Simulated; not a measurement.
# Mg4C5, PBE: a self-consistent calculation at fixed positions

Program: an electronic-structure code (development build), plane waves with its own PAW datasets. The cell is a crystal's, with a point defect. It was generated, and needn't be a real material.

## Input

Lengths are in Å, energies in eV and positions fractional. Keys for the starting density, mixing and convergence are left out.

```yaml
crystal:
  lattice:
    - [3.640117, 2.376094, 4.50205]
    - [2.476009, -2.276743, -0.095133]
    - [1.41648, 2.284887, -4.630175]
  atoms:
    - { symbol: Mg, position: [0.305693, 0.814147, 0.51297] }
    - { symbol: Mg, position: [0.802861, 0.807591, 0.006417] }
    - { symbol: Mg, position: [0.19475, 0.188368, 0.99962] }
    - { symbol: Mg, position: [0.698921, 0.198623, 0.496004] }
    - { symbol: C, position: [0.01717, 0.297945, 0.279407] }
    - { symbol: C, position: [0.519386, 0.307067, 0.781206] }
    - { symbol: C, position: [0.479328, 0.708097, 0.218746] }
    - { symbol: C, position: [0.997519, 0.504772, 0.505491] }
    - { symbol: C, position: [0.501584, 0.508871, 0.006171] }
kpoints:
  mp_grid: { grid: [3, 5, 4], shift: [0.0, 0.0, 0.5] }
magnetization:
  spin_polarized: false
scf:
  occupations: { method: fermi_dirac }
  lower_state_search: "off"
hamiltonian:
  pseudopotentials: { kind: paw }
  xc: pbe
total_charge: 1
basis:
  ecutwfc: 420
```

## Result

- Free energy: -8954.1632 eV per cell, -994.9070 eV per atom (its zero depends on the PAW datasets)
- Energy extrapolated to zero smearing: -8954.1312 eV per cell
- Valence electrons: 59
- k-points at the start of the run: 30
- Spin: not polarised

Electrons near each atom are the smooth valence density's integral over a sphere (radii in Å: Mg 1.40, C 1.06). The spheres may overlap, only waves up to 11 Å⁻¹ are summed, and the values aren't ionic charges.

| Atom | Electrons |
|---|---|
| Mg 1 | 9.18 |
| Mg 2 | 9.04 |
| Mg 3 | 9.08 |
| Mg 4 | 9.13 |
| C 5 | 4.05 |
| C 6 | 4.12 |
| C 7 | 4.23 |
| C 8 | 3.90 |
| C 9 | 4.60 |

Long-wave Fourier components of the smooth valence density, as its integral over the cell times exp(-iG·r), in electrons:

| h k l | d, Å | Re | Im |
|---|---|---|---|
| 1 0 0 | 5.902 | -3.48 | -0.20 |
| 0 0 1 | 5.095 | 0.59 | -3.17 |
| 1 0 -1 | 4.599 | 2.94 | 3.19 |
| 1 0 1 | 3.387 | 3.21 | -2.68 |
| 0 1 0 | 3.325 | 3.17 | -2.36 |
| 1 1 0 | 3.083 | 1.23 | -3.34 |
| 2 0 -1 | 2.969 | 0.04 | 1.80 |
| 2 0 0 | 2.951 | -10.3 | -0.29 |
| 1 1 -1 | 2.876 | -10.8 | -0.85 |
| 0 1 -1 | 2.817 | -1.69 | 0.20 |
| 0 1 1 | 2.754 | 1.86 | 1.12 |
| 1 -1 0 | 2.742 | 0.25 | 1.69 |
| 1 0 -2 | 2.645 | 3.03 | -0.19 |
| 0 0 2 | 2.548 | 24.4 | -1.08 |

This state isn't known to be the ground state.
